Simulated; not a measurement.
# Li8Zn4Si4, PBE: a self-consistent calculation at fixed positions

Program: an electronic-structure code (development build), plane waves with its own PAW datasets. The cell is strained, with displaced atoms. It was generated, and needn't be a real material.

## Input

Lengths are in Å, energies in eV and positions fractional. Keys for the starting density, mixing and convergence are left out.

```yaml
crystal:
  lattice:
    - [4.434873, -0.003035, -0.092115]
    - [-2.220065, 3.627214, 0.022992]
    - [-0.356747, -0.103148, 16.263105]
  atoms:
    - { symbol: Li, position: [0.337733, 0.72332, 0.035033] }
    - { symbol: Li, position: [0.618363, 0.334388, 0.970653] }
    - { symbol: Zn, position: [0.052777, 0.009729, 0.373669] }
    - { symbol: Zn, position: [0.02545, 0.054667, 0.595564] }
    - { symbol: Li, position: [0.367553, 0.731933, 0.548137] }
    - { symbol: Li, position: [0.662478, 0.35502, 0.44922] }
    - { symbol: Zn, position: [0.929085, 0.920919, 0.130791] }
    - { symbol: Zn, position: [0.063946, 0.013322, 0.867077] }
    - { symbol: Si, position: [0.30469, 0.670405, 0.865572] }
    - { symbol: Si, position: [0.713982, 0.386764, 0.132029] }
    - { symbol: Li, position: [0.341248, 0.736624, 0.705087] }
    - { symbol: Li, position: [0.604777, 0.232852, 0.281912] }
    - { symbol: Li, position: [0.288769, 0.614646, 0.210715] }
    - { symbol: Li, position: [0.615933, 0.295644, 0.787841] }
    - { symbol: Si, position: [0.399911, 0.718481, 0.372237] }
    - { symbol: Si, position: [0.703934, 0.288472, 0.623824] }
kpoints:
  mp_grid: { grid: [5, 5, 2], shift: [0.5, 0.0, 0.5] }
magnetization:
  spin_polarized: false
scf:
  occupations: { method: fermi_dirac }
  lower_state_search: "off"
hamiltonian:
  pseudopotentials: { kind: paw }
  xc: pbe
basis:
  ecutwfc: 420
```

## Result

- Free energy: -17457.9516 eV per cell, -1091.1220 eV per atom (its zero depends on the PAW datasets)
- Energy extrapolated to zero smearing: -17457.9198 eV per cell
- Valence electrons: 88
- k-points at the start of the run: 25
- Spin: not polarised

Electrons near each atom are the smooth valence density's integral over a sphere (radii in Å: Li 1.40, Zn 1.40, Si 1.40). The spheres may overlap, only waves up to 11 Å⁻¹ are summed, and the values aren't ionic charges.

| Atom | Electrons |
|---|---|
| Li 1 | 2.65 |
| Li 2 | 2.67 |
| Zn 3 | 11.33 |
| Zn 4 | 11.36 |
| Li 5 | 2.95 |
| Li 6 | 2.78 |
| Zn 7 | 11.56 |
| Zn 8 | 11.42 |
| Si 9 | 3.38 |
| Si 10 | 3.69 |
| Li 11 | 2.81 |
| Li 12 | 2.86 |
| Li 13 | 2.79 |
| Li 14 | 2.79 |
| Si 15 | 3.35 |
| Si 16 | 3.41 |

Long-wave Fourier components of the smooth valence density, as its integral over the cell times exp(-iG·r), in electrons:

| h k l | d, Å | Re | Im |
|---|---|---|---|
| 0 0 1 | 16.251 | -2.16 | -1.87 |
| 0 0 2 | 8.126 | 0.96 | 0.19 |
| 0 0 3 | 5.417 | -6.15 | 2.78 |
| 0 0 4 | 4.063 | -34.9 | -7.44 |
| 1 -1 0 | 3.784 | 22.9 | -5.06 |
| 1 0 0 | 3.778 | 22.2 | -4.65 |
| 1 0 -1 | 3.716 | -6.48 | 3.67 |
| 1 -1 -1 | 3.710 | -0.13 | -0.63 |
| 1 -1 1 | 3.662 | -1.73 | -5.36 |
| 1 0 1 | 3.646 | 3.26 | 1.78 |
| 0 1 0 | 3.626 | 27.4 | 0.45 |
| 0 1 -1 | 3.548 | -7.75 | 4.84 |
| 0 1 1 | 3.529 | 1.17 | 5.53 |
| 1 0 -2 | 3.484 | -7.00 | 1.48 |

This state isn't known to be the ground state.
